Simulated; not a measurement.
# PdLi2Au2, r2SCAN: a self-consistent calculation at fixed positions

Program: an electronic-structure code (development build), plane waves with its own PAW datasets. The cell is a known structure type with other elements put in, at an estimated volume. It was generated, and needn't be a real material.

## Input

Lengths are in Å, energies in eV and positions fractional. Keys for the starting density, mixing and convergence are left out.

```yaml
crystal:
  lattice:
    - [0.0, 3.308638, 0.0]
    - [4.15943, 0.0, 0.0]
    - [2.079715, 1.654319, -5.201512]
  atoms:
    - { symbol: Pd, position: [0.0, 0.0, 0.0] }
    - { symbol: Li, position: [0.265, 0.265, 0.47] }
    - { symbol: Li, position: [0.735, 0.735, 0.53] }
    - { symbol: Au, position: [0.643, 0.143, 0.714] }
    - { symbol: Au, position: [0.357, 0.857, 0.286] }
kpoints:
  mp_grid: { grid: [6, 5, 4], shift: [0.0, 0.0, 0.0] }
magnetization:
  spin_polarized: false
scf:
  occupations: { method: tetrahedron }
  lower_state_search: "off"
hamiltonian:
  pseudopotentials: { kind: paw }
  xc: r2scan
basis:
  ecutwfc: 500
```

## Result

- Free energy: -33716.0926 eV per cell, -6743.2185 eV per atom (its zero depends on the PAW datasets)
- Valence electrons: 62
- k-points at the start of the run: 62
- Spin: not polarised

Electrons near each atom are the smooth valence density's integral over a sphere (radii in Å: Pd 1.40, Li 1.40, Au 1.40). The spheres may overlap, only waves up to 11 Å⁻¹ are summed, and the values aren't ionic charges.

| Atom | Electrons |
|---|---|
| Pd 1 | 18.55 |
| Li 2 | 4.67 |
| Li 3 | 4.67 |
| Au 4 | 18.63 |
| Au 5 | 18.63 |

Long-wave Fourier components of the smooth valence density, as its integral over the cell times exp(-iG·r), in electrons:

| h k l | d, Å | Re | Im |
|---|---|---|---|
| 0 0 1 | 5.202 | 3.36 | 0.00 |
| 0 1 0 | 3.862 | 30.8 | 0.00 |
| 0 1 1 | 3.862 | 30.8 | 0.00 |
| 1 0 0 | 3.153 | -3.37 | 0.00 |
| 1 0 1 | 3.153 | -3.37 | 0.00 |
| 0 1 2 | 2.663 | -7.48 | 0.00 |
| 0 1 -1 | 2.663 | -7.48 | 0.00 |
| 0 0 2 | 2.601 | -4.62 | 0.00 |
| 1 1 1 | 2.589 | -6.62 | 0.00 |
| 1 -1 0 | 2.589 | -6.62 | 0.00 |
| 1 0 -1 | 2.394 | 27.0 | 0.00 |
| 1 0 2 | 2.394 | 27.0 | 0.00 |
| 1 1 0 | 2.318 | 9.94 | 0.00 |
| 1 1 2 | 2.318 | 9.94 | 0.00 |

This state isn't known to be the ground state.
